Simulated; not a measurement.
# PrS2Rb, PBE +U with spin-orbit coupling: a self-consistent calculation at fixed positions

Program: an electronic-structure code (development build), plane waves with its own PAW datasets. The cell is a known structure type with other elements put in, at an estimated volume. It was generated, and needn't be a real material.

## Input

Lengths are in Å, energies in eV and positions fractional. Keys for the starting density, mixing and convergence are left out.

```yaml
crystal:
  lattice:
    - [4.247885, 0.0, 0.0]
    - [-2.123943, 1.22626, 7.557725]
    - [2.123943, -3.678781, 0.0]
  atoms:
    - { symbol: Pr, position: [0.5, 0.5, 0.5], spin: 2, spin_axis: [0.5, -0.86603, 0.0] }
    - { symbol: S, position: [0.2337, 0.7011, 0.2337] }
    - { symbol: S, position: [0.7663, 0.2989, 0.7663] }
    - { symbol: Rb, position: [0.0, 0.0, 0.0] }
kpoints:
  mp_grid: { grid: [5, 3, 5], shift: [0.5, 0.5, 0.5] }
magnetization:
  noncollinear: true
  spin_orbit: true
scf:
  occupations: { method: fermi_dirac }
hamiltonian:
  pseudopotentials: { kind: paw_fr }
  xc: pbe
  hubbard:
    sites: [{ species: Pr, l: f, u_eff: 4.95 }]
    projectors: all-electron-ortho-atomic
basis:
  ecutwfc: 420
```

## Result

- Free energy: -12019.7244 eV per cell, -3004.9311 eV per atom (its zero depends on the PAW datasets)
- Energy extrapolated to zero smearing: -12019.7244 eV per cell
- Valence electrons: 34
- k-points at the start of the run: 38
- Spin: spinor wavefunctions
- Total spin moment of the cell: about (1.3, 0.7, 1.0) μB

Electrons near each atom are the smooth valence density's integral over a sphere (radii in Å: Pr 1.40, S 1.32, Rb 1.40). The spheres may overlap, only waves up to 11 Å⁻¹ are summed, and the values aren't ionic charges. The spin moments are the program's own, under a smooth weight round each atom that overlaps its neighbours', so an atom can show some of a neighbour's spin and they needn't add up to the total.

| Atom | Electrons | Spin moment (x, y, z), μB |
|---|---|---|
| Pr 1 | 10.29 | 1.17, 0.63, 0.92 |
| S 2 | 5.36 | -0.01, -0.01, -0.01 |
| S 3 | 5.36 | -0.01, -0.01, -0.01 |
| Rb 4 | 7.48 | 0.00, 0.00, 0.00 |

Eigenvalues of the Hubbard occupation matrices (spin and orbital together):

- Pr 1 4f: 0.00 0.00 0.01 0.01 0.01 0.01 0.02 0.02 0.02 0.02 0.02 0.03 0.99 0.99

Long-wave Fourier components of the smooth valence density, as its integral over the cell times exp(-iG·r), in electrons:

| h k l | d, Å | Re | Im |
|---|---|---|---|
| 0 1 0 | 7.558 | -6.59 | 0.00 |
| 0 2 0 | 3.779 | 6.52 | 0.00 |
| 0 0 1 | 3.631 | -1.06 | 0.00 |
| 1 -1 1 | 3.631 | -1.06 | 0.00 |
| 1 0 0 | 3.631 | -1.06 | 0.00 |
| 0 1 -1 | 3.499 | 5.03 | 0.00 |
| 1 0 1 | 3.499 | 5.03 | 0.00 |
| 1 -1 0 | 3.499 | 5.03 | 0.00 |
| 0 1 1 | 3.086 | 15.4 | 0.00 |
| 1 -2 1 | 3.086 | 15.4 | 0.00 |
| 1 1 0 | 3.086 | 15.3 | 0.00 |
| 0 2 -1 | 2.857 | 1.12 | 0.00 |
| 1 1 1 | 2.857 | 1.12 | 0.00 |
| 1 -2 0 | 2.857 | 1.11 | 0.00 |

This state isn't known to be the ground state. An open f shell has many self-consistent states, and a run often ends in a higher one.
